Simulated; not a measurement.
# Mn2C2O6, r2SCAN: a self-consistent calculation at fixed positions

Program: an electronic-structure code (development build), plane waves with its own PAW datasets. The cell matches entry 2101387 of the Crystallography Open Database, at 1.008 times its volume per atom.

## Input

Lengths are in Å, energies in eV and positions fractional. Keys for the starting density, mixing and convergence are left out.

```yaml
crystal:
  lattice:
    - [2.39300448, 1.38160537, 5.22821092]
    - [-2.39300448, 1.38160537, 5.22821092]
    - [0.0, -2.76320072, 5.22821092]
  atoms:
    - { symbol: Mn, position: [0.0, 0.0, 0.0] }
    - { symbol: Mn, position: [0.5, 0.5, 0.5] }
    - { symbol: C, position: [0.25, 0.25, 0.25] }
    - { symbol: C, position: [0.75, 0.75, 0.75] }
    - { symbol: O, position: [0.5195, 0.9805, 0.25] }
    - { symbol: O, position: [0.25, 0.5195, 0.9805] }
    - { symbol: O, position: [0.9805, 0.25, 0.5195] }
    - { symbol: O, position: [0.4805, 0.0195, 0.75] }
    - { symbol: O, position: [0.75, 0.4805, 0.0195] }
    - { symbol: O, position: [0.0195, 0.75, 0.4805] }
kpoints:
  mp_grid: { grid: [5, 5, 5], shift: [0.0, 0.0, 0.0] }
magnetization:
  spin_polarized: false
scf:
  occupations: { method: fermi_dirac }
  lower_state_search: "off"
hamiltonian:
  pseudopotentials: { kind: paw }
  xc: r2scan
basis:
  ecutwfc: 500
```

## Result

- Free energy: -11717.5204 eV per cell, -1171.7520 eV per atom (its zero depends on the PAW datasets)
- Energy extrapolated to zero smearing: -11717.2914 eV per cell
- Valence electrons: 74
- k-points at the start of the run: 19
- Spin: not polarised

Electrons near each atom are the smooth valence density's integral over a sphere (radii in Å: Mn 1.40, C 1.06, O 0.95). The spheres may overlap, only waves up to 11 Å⁻¹ are summed, and the values aren't ionic charges.

| Atom | Electrons |
|---|---|
| Mn 1 | 14.11 |
| Mn 2 | 14.11 |
| C 3 | 5.89 |
| C 4 | 5.89 |
| O 5 | 5.96 |
| O 6 | 5.96 |
| O 7 | 5.96 |
| O 8 | 5.96 |
| O 9 | 5.96 |
| O 10 | 5.96 |

Long-wave Fourier components of the smooth valence density, as its integral over the cell times exp(-iG·r), in electrons:

| h k l | d, Å | Re | Im |
|---|---|---|---|
| 0 1 1 | 3.664 | 10.6 | 0.00 |
| 1 0 1 | 3.664 | 10.6 | 0.00 |
| 1 1 0 | 3.664 | 10.6 | 0.00 |
| 1 1 2 | 2.849 | 30.2 | 0.00 |
| 1 2 1 | 2.849 | 30.2 | 0.00 |
| 2 1 1 | 2.849 | 30.2 | 0.00 |
| 2 2 2 | 2.614 | -8.62 | 0.00 |
| 0 1 -1 | 2.393 | 11.5 | 0.00 |
| 1 0 -1 | 2.393 | 11.5 | 0.00 |
| 1 -1 0 | 2.393 | 11.5 | 0.00 |
| 0 1 2 | 2.176 | -14.9 | 0.00 |
| 0 2 1 | 2.176 | 14.9 | 0.00 |
| 1 0 2 | 2.176 | 14.9 | 0.00 |
| 1 2 0 | 2.176 | -14.9 | 0.00 |

This state isn't known to be the ground state.
